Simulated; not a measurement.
# ISr2N, a composed functional: a self-consistent calculation at fixed positions

Program: an electronic-structure code (development build), plane waves with its own PAW datasets. The cell matches entry 2215222 of the Crystallography Open Database, at 1.001 times its volume per atom.

## Input

Lengths are in Å, energies in eV and positions fractional. Keys for the starting density, mixing and convergence are left out.

```yaml
crystal:
  lattice:
    - [4.006811, 0.0, 0.0]
    - [-2.003405, 3.470005, 0.0]
    - [0.0, -2.313333, 7.688666]
  atoms:
    - { symbol: I, position: [0.0, 0.0, 0.0] }
    - { symbol: Sr, position: [0.22397, 0.44794, 0.67191] }
    - { symbol: Sr, position: [0.77603, 0.55206, 0.32809] }
    - { symbol: "N", position: [0.5, 0.0, 0.5] }
kpoints:
  mp_grid: { grid: [5, 5, 3], shift: [0.0, 0.5, 0.5] }
magnetization:
  spin_polarized: false
scf:
  occupations: { method: fermi_dirac }
  lower_state_search: "off"
hamiltonian:
  pseudopotentials: { kind: paw }
  xc: { exchange: { b88: 0.31, rpw86: 0.69 }, correlation: pbe }
basis:
  ecutwfc: 420
```

## Result

- Free energy: -15096.4547 eV per cell, -3774.1137 eV per atom (its zero depends on the PAW datasets)
- Energy extrapolated to zero smearing: -15096.4547 eV per cell
- Valence electrons: 42
- k-points at the start of the run: 24
- Spin: not polarised

Electrons near each atom are the smooth valence density's integral over a sphere (radii in Å: I 1.40, Sr 1.40, N 1.02). The spheres may overlap, only waves up to 11 Å⁻¹ are summed, and the values aren't ionic charges.

| Atom | Electrons |
|---|---|
| I 1 | 15.20 |
| Sr 2 | 8.11 |
| Sr 3 | 8.11 |
| N 4 | 4.66 |

Long-wave Fourier components of the smooth valence density, as its integral over the cell times exp(-iG·r), in electrons:

| h k l | d, Å | Re | Im |
|---|---|---|---|
| 0 0 1 | 7.689 | 2.48 | 0.00 |
| 0 0 2 | 3.844 | 9.90 | 0.00 |
| 0 1 -1 | 3.431 | 9.01 | 0.00 |
| 1 -1 0 | 3.431 | 9.01 | 0.00 |
| 1 0 0 | 3.431 | 9.01 | 0.00 |
| 0 1 0 | 3.323 | 5.04 | 0.00 |
| 1 -1 1 | 3.323 | 5.04 | 0.00 |
| 1 0 -1 | 3.323 | 5.04 | 0.00 |
| 0 1 -2 | 2.973 | 21.0 | 0.00 |
| 1 0 1 | 2.973 | 21.0 | 0.00 |
| 1 -1 -1 | 2.973 | 21.0 | 0.00 |
| 0 1 1 | 2.773 | 12.3 | 0.00 |
| 1 0 -2 | 2.773 | 12.3 | 0.00 |
| 1 -1 2 | 2.773 | 12.3 | 0.00 |

This state isn't known to be the ground state.
